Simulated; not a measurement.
# BrBeAs3, a composed functional: a self-consistent calculation at fixed positions

Program: an electronic-structure code (development build), plane waves with its own PAW datasets. The cell is a known structure type with other elements put in, at an estimated volume, with no exact symmetry. It was generated, and needn't be a real material.

## Input

Lengths are in Å, energies in eV and positions fractional. Keys for the starting density, mixing and convergence are left out.

```yaml
crystal:
  lattice:
    - [3.94839846, 0.03847825, -0.0259832]
    - [0.03847825, 3.90875518, 0.05858398]
    - [-0.0259832, 0.05858398, 4.07475515]
  atoms:
    - { symbol: Br, position: [0.494118, 0.514492, 0.497473] }
    - { symbol: Be, position: [0.009836, 0.007476, 0.994594] }
    - { symbol: As, position: [0.000118, 0.008895, 0.494193] }
    - { symbol: As, position: [0.492208, 0.002028, 0.99088] }
    - { symbol: As, position: [0.990977, 0.510876, 0.985714] }
kpoints:
  mp_grid: { grid: [5, 5, 5], shift: [0.0, 0.5, 0.5] }
magnetization:
  spin_polarized: false
scf:
  occupations: { method: fermi_dirac, width: 0.05 }
  lower_state_search: "off"
hamiltonian:
  pseudopotentials: { kind: paw }
  xc: { exchange: { rpbe: 0.16, rpw86: 0.84 }, correlation: pbesol }
basis:
  ecutwfc: 420
```

## Result

- Free energy: -17576.3768 eV per cell, -3515.2754 eV per atom (its zero depends on the PAW datasets)
- Energy extrapolated to zero smearing: -17576.3662 eV per cell
- Valence electrons: 54
- k-points at the start of the run: 63
- Spin: not polarised

Electrons near each atom are the smooth valence density's integral over a sphere (radii in Å: Br 1.40, Be 1.31, As 1.40). The spheres may overlap, only waves up to 11 Å⁻¹ are summed, and the values aren't ionic charges.

| Atom | Electrons |
|---|---|
| Br 1 | 6.40 |
| Be 2 | 4.39 |
| As 3 | 14.47 |
| As 4 | 14.55 |
| As 5 | 14.58 |

Long-wave Fourier components of the smooth valence density, as its integral over the cell times exp(-iG·r), in electrons:

| h k l | d, Å | Re | Im |
|---|---|---|---|
| 0 0 1 | 4.073 | 8.68 | 1.28 |
| 1 0 0 | 3.948 | 8.67 | -0.15 |
| 0 1 0 | 3.907 | 8.66 | 0.32 |
| 0 1 1 | 2.862 | -6.46 | 0.22 |
| 1 0 -1 | 2.854 | -6.45 | 0.10 |
| 1 0 1 | 2.816 | -6.48 | 0.15 |
| 1 1 0 | 2.805 | -6.48 | -0.99 |
| 0 1 -1 | 2.779 | -6.32 | 1.40 |
| 1 -1 0 | 2.750 | -6.38 | -0.96 |
| 1 1 1 | 2.323 | -25.9 | -1.23 |
| 1 -1 -1 | 2.312 | -25.9 | -0.68 |
| 1 1 -1 | 2.298 | -25.6 | 1.81 |
| 1 -1 1 | 2.248 | -24.9 | -3.61 |
| 0 0 2 | 2.037 | 22.8 | 2.71 |

This state isn't known to be the ground state.
